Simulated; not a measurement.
# Se14C, r2SCAN: a self-consistent calculation at fixed positions

Program: an electronic-structure code (development build), plane waves with its own PAW datasets. The cell is a slab in vacuum. It was generated, and needn't be a real material.

## Input

Lengths are in Å, energies in eV and positions fractional. Keys for the starting density, mixing and convergence are left out.

```yaml
crystal:
  lattice:
    - [10.885949, 0.0, 0.0]
    - [4.600913, -9.898747, 0.0]
    - [0.0, 0.0, 20.64741718]
  atoms:
    - { symbol: Se, position: [0.652387, 0.954247, 0.41390986] }
    - { symbol: Se, position: [0.056324, 0.438666, 0.55004918] }
    - { symbol: Se, position: [0.8775, 0.192757, 0.46678604] }
    - { symbol: Se, position: [0.186147, 0.876855, 0.46548808] }
    - { symbol: Se, position: [0.44096, 0.048623, 0.55233951] }
    - { symbol: Se, position: [0.958572, 0.649882, 0.41491904] }
    - { symbol: Se, position: [0.641152, 0.023528, 0.51553306] }
    - { symbol: Se, position: [0.023103, 0.647143, 0.51744523] }
    - { symbol: Se, position: [0.10342, 0.107875, 0.46698161] }
    - { symbol: Se, position: [0.851708, 0.461594, 0.58832623] }
    - { symbol: Se, position: [0.735546, 0.726287, 0.41288769] }
    - { symbol: Se, position: [0.461125, 0.845482, 0.58782355] }
    - { symbol: C, position: [0.424938, 0.409712, 0.4412326] }
    - { symbol: Se, position: [0.327874, 0.330678, 0.41167377] }
    - { symbol: Se, position: [0.505927, 0.505198, 0.47086401] }
kpoints:
  mp_grid: { grid: [2, 2, 1], shift: [0.5, 0.5, 0.0] }
magnetization:
  spin_polarized: false
scf:
  occupations: { method: methfessel_paxton, width: 0.0403 }
  lower_state_search: "off"
hamiltonian:
  pseudopotentials: { kind: paw }
  xc: r2scan
efield:
  axis: 3
  dipole_correction: true
  amplitude: 0.112
basis:
  ecutwfc: 500
```

## Result

- Free energy: -76938.7383 eV per cell, -5129.2492 eV per atom (its zero depends on the PAW datasets)
- Energy extrapolated to zero smearing: -76938.7395 eV per cell
- Valence electrons: 228
- k-points at the start of the run: 2
- Spin: not polarised

Electrons near each atom are the smooth valence density's integral over a sphere (radii in Å: Se 1.40, C 1.06). The spheres may overlap, only waves up to 11 Å⁻¹ are summed, and the values aren't ionic charges.

| Atom | Electrons |
|---|---|
| Se 1 | 15.19 |
| Se 2 | 15.08 |
| Se 3 | 14.90 |
| Se 4 | 14.84 |
| Se 5 | 15.14 |
| Se 6 | 15.23 |
| Se 7 | 15.24 |
| Se 8 | 15.19 |
| Se 9 | 15.02 |
| Se 10 | 14.84 |
| Se 11 | 15.19 |
| Se 12 | 14.86 |
| C 13 | 3.92 |
| Se 14 | 15.24 |
| Se 15 | 15.22 |

Long-wave Fourier components of the smooth valence density, as its integral over the cell times exp(-iG·r), in electrons:

| h k l | d, Å | Re | Im |
|---|---|---|---|
| 0 0 1 | 20.647 | -208 | -17.2 |
| 0 0 2 | 10.324 | 156 | 29.2 |
| 0 1 0 | 9.899 | 5.93 | 12.4 |
| 1 0 0 | 9.872 | 7.79 | 11.8 |
| 1 1 0 | 9.190 | -54.7 | -0.22 |
| 0 1 1 | 8.926 | -3.63 | -11.6 |
| 0 1 -1 | 8.926 | -10.7 | -6.97 |
| 1 0 1 | 8.906 | -4.91 | -11.7 |
| 1 0 -1 | 8.906 | -12.8 | -5.90 |
| 1 1 1 | 8.396 | 67.7 | -3.20 |
| 1 1 -1 | 8.396 | 23.0 | 2.68 |
| 0 1 2 | 7.145 | 4.67 | 5.62 |
| 0 1 -2 | 7.145 | 15.7 | -2.96 |
| 1 0 2 | 7.135 | 5.18 | 6.53 |

This state isn't known to be the ground state.
